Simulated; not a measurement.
# Lu2O2Si2, PBE0: a self-consistent calculation at fixed positions

Program: an electronic-structure code (development build), plane waves with its own PAW datasets. The cell is a known structure type with other elements put in, at an estimated volume. It was generated, and needn't be a real material.

## Input

Lengths are in Å, energies in eV and positions fractional. Keys for the starting density, mixing and convergence are left out.

```yaml
crystal:
  lattice:
    - [3.757741, 0.0, 0.0]
    - [0.0, 3.757741, 0.0]
    - [0.0, 0.0, 8.465592]
  atoms:
    - { symbol: Lu, position: [0.0, 0.5, 0.27] }
    - { symbol: Lu, position: [0.5, 0.0, 0.73] }
    - { symbol: O, position: [0.0, 0.5, 0.625] }
    - { symbol: O, position: [0.5, 0.0, 0.375] }
    - { symbol: Si, position: [0.0, 0.0, 0.0] }
    - { symbol: Si, position: [0.5, 0.5, 0.0] }
kpoints:
  mp_grid: { grid: [3, 3, 1], shift: [0, 0, 0] }
magnetization:
  spin_polarized: false
scf:
  occupations: { method: fermi_dirac }
hamiltonian:
  pseudopotentials: { kind: paw }
  xc: pbe0
basis:
  ecutwfc: 420
```

## Result

The hybrid ran on the mesh above. Its free energy and density were then corrected to a 5×5×2 mesh, by adding the change that a PBE run showed between the two meshes.

- Free energy: -31868.1774 eV per cell, -5311.3629 eV per atom (its zero depends on the PAW datasets)
- Valence electrons: 70
- k-points at the start of the run: 3
- Spin: not polarised

Electrons near each atom are the smooth valence density's integral over a sphere (radii in Å: Lu 1.40, O 0.95, Si 1.40). The spheres may overlap, only waves up to 11 Å⁻¹ are summed, and the values aren't ionic charges.

| Atom | Electrons |
|---|---|
| Lu 1 | 22.55 |
| Lu 2 | 22.55 |
| O 3 | 5.45 |
| O 4 | 5.45 |
| Si 5 | 3.27 |
| Si 6 | 3.27 |

Long-wave Fourier components of the smooth valence density, as its integral over the cell times exp(-iG·r), in electrons:

| h k l | d, Å | Re | Im |
|---|---|---|---|
| 0 0 1 | 8.466 | -7.41 | 0.00 |
| 0 0 2 | 4.233 | -34.6 | 0.00 |
| 0 1 1 | 3.435 | 0.00 | 29.4 |
| 0 1 -1 | 3.435 | 0.00 | -29.4 |
| 1 0 1 | 3.435 | 0.00 | -29.4 |
| 1 0 -1 | 3.435 | 0.00 | 29.4 |
| 0 0 3 | 2.822 | 19.6 | 0.00 |
| 0 1 2 | 2.810 | 0.00 | 0.59 |
| 0 1 -2 | 2.810 | 0.00 | -0.59 |
| 1 0 2 | 2.810 | 0.00 | -0.59 |
| 1 0 -2 | 2.810 | 0.00 | 0.59 |
| 1 1 0 | 2.657 | -38.7 | 0.00 |
| 1 -1 0 | 2.657 | -38.7 | 0.00 |
| 1 1 1 | 2.535 | 10.4 | 0.00 |

This state isn't known to be the ground state.
